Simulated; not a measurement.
# Co3B2Sm, a composed functional +U: a self-consistent calculation at fixed positions

Program: an electronic-structure code (development build), plane waves with its own PAW datasets. The cell is a known structure type with other elements put in, at an estimated volume. It was generated, and needn't be a real material.

## Input

Lengths are in Å, energies in eV and positions fractional. Keys for the starting density, mixing and convergence are left out.

```yaml
crystal:
  lattice:
    - [5.10584784, 0.0, 0.0]
    - [-2.55292392, 4.42179591, 0.0]
    - [0.0, 0.0, 3.02923464]
  atoms:
    - { symbol: Co, position: [0.5, 0.0, 0.5] }
    - { symbol: Co, position: [0.5, 0.5, 0.5] }
    - { symbol: Co, position: [0.0, 0.5, 0.5] }
    - { symbol: B, position: [0.3333, 0.6667, 0.0] }
    - { symbol: B, position: [0.6666, 0.3333, 0.0] }
    - { symbol: Sm, position: [0.0, 0.0, 0.0] }
kpoints:
  mp_grid: { grid: [4, 4, 6], shift: [0.0, 0.0, 0.5] }
magnetization:
  spin_polarized: false
scf:
  occupations: { method: fermi_dirac }
hamiltonian:
  pseudopotentials: { kind: paw }
  xc:
    exchange: { pbe: { weight: 1.0, kappa: 0.666, mu: 0.221 } }
    correlation: { pbe: { weight: 1.0, beta: 0.0665 } }
  hubbard:
    projectors: all-electron-ortho-atomic
    sites:
      - { species: Co, l: d, u_eff: 5.79 }
      - { species: Sm, l: f, u_eff: 5.07 }
basis:
  ecutwfc: 420
```

## Result

- Free energy: -23910.0115 eV per cell, -3985.0019 eV per atom (its zero depends on the PAW datasets)
- Energy extrapolated to zero smearing: -23909.9281 eV per cell
- Valence electrons: 73
- k-points at the start of the run: 48 (the crystal's symmetry wasn't imposed)
- Spin: not polarised

Electrons near each atom are the smooth valence density's integral over a sphere (radii in Å: Co 1.39, B 1.15, Sm 1.40). The spheres may overlap, only waves up to 11 Å⁻¹ are summed, and the values aren't ionic charges.

| Atom | Electrons |
|---|---|
| Co 1 | 17.27 |
| Co 2 | 17.27 |
| Co 3 | 17.27 |
| B 4 | 2.83 |
| B 5 | 2.83 |
| Sm 6 | 13.83 |

Eigenvalues of the Hubbard occupation matrices (for one spin):

- Co 1 3d: 0.63 0.73 0.79 0.91 0.93
- Co 2 3d: 0.64 0.74 0.79 0.90 0.93
- Co 3 3d: 0.64 0.74 0.79 0.90 0.93
- Sm 6 4f: 0.01 0.01 0.01 0.01 0.84 0.97 0.98

Long-wave Fourier components of the smooth valence density, as its integral over the cell times exp(-iG·r), in electrons:

| h k l | d, Å | Re | Im |
|---|---|---|---|
| 0 1 0 | 4.422 | -5.10 | 0.00 |
| 1 0 0 | 4.422 | -5.10 | 0.00 |
| 1 -1 0 | 4.422 | -5.10 | 0.00 |
| 0 0 1 | 3.029 | -26.7 | 0.00 |
| 1 1 0 | 2.553 | -2.38 | 0.00 |
| 1 -2 0 | 2.553 | -2.38 | 0.00 |
| 2 -1 0 | 2.553 | -2.38 | 0.00 |
| 0 1 1 | 2.499 | 17.6 | 0.00 |
| 0 1 -1 | 2.499 | 17.6 | 0.00 |
| 1 0 1 | 2.499 | 17.6 | 0.00 |
| 1 0 -1 | 2.499 | 17.6 | 0.00 |
| 1 -1 1 | 2.499 | 17.6 | 0.00 |
| 1 -1 -1 | 2.499 | 17.6 | 0.00 |
| 0 2 0 | 2.211 | 36.5 | 0.00 |

This state isn't known to be the ground state.
